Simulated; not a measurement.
# Te, PBE: a self-consistent calculation at fixed positions

Program: an electronic-structure code (development build), plane waves with its own PAW datasets. The system is an isolated atom, molecule or cluster in a periodic box.

## Input

Lengths are in Å, energies in eV and positions fractional. Keys for the starting density, mixing and convergence are left out.

```yaml
crystal:
  lattice:
    - [7.463676, 0.0, 0.0]
    - [0.0, 7.089435, 0.0]
    - [0.0, 0.0, 7.748603]
  atoms:
    - { symbol: Te, position: [0.097482, 0.315963, 0.433306] }
kpoints:
  mp_grid: { grid: [1, 1, 1], shift: [0.0, 0.0, 0.0] }
magnetization:
  spin_polarized: false
scf:
  occupations: { method: fermi_dirac }
  lower_state_search: "off"
hamiltonian:
  pseudopotentials: { kind: paw }
  xc: pbe
basis:
  ecutwfc: 420
```

## Result

- Free energy: -6977.1547 eV per cell, -6977.1547 eV per atom (its zero depends on the PAW datasets)
- Energy extrapolated to zero smearing: -6976.9638 eV per cell
- Valence electrons: 16
- k-points at the start of the run: 1
- Spin: not polarised

Electrons near each atom are the smooth valence density's integral over a sphere (radii in Å: Te 1.40). The spheres may overlap, only waves up to 11 Å⁻¹ are summed, and the values aren't ionic charges.

| Atom | Electrons |
|---|---|
| Te 1 | 13.82 |

Long-wave Fourier components of the smooth valence density, as its integral over the cell times exp(-iG·r), in electrons:

| h k l | d, Å | Re | Im |
|---|---|---|---|
| 0 0 1 | 7.749 | -13.2 | -5.90 |
| 1 0 0 | 7.464 | 11.8 | -8.27 |
| 0 1 0 | 7.089 | -5.73 | -13.0 |
| 1 0 1 | 5.375 | -12.9 | 2.53 |
| 1 0 -1 | 5.375 | -6.75 | 11.3 |
| 0 1 1 | 5.231 | -0.06 | 13.0 |
| 0 1 -1 | 5.231 | 9.63 | 8.75 |
| 1 1 0 | 5.140 | -11.1 | -6.69 |
| 1 -1 0 | 5.140 | 2.54 | 12.7 |
| 1 1 1 | 4.283 | 6.80 | 9.77 |
| 1 1 -1 | 4.283 | 11.8 | 1.48 |
| 1 -1 1 | 4.283 | 2.61 | -11.6 |
| 1 -1 -1 | 4.283 | -6.89 | -9.71 |
| 0 0 2 | 3.874 | 7.52 | 8.35 |

This state isn't known to be the ground state.
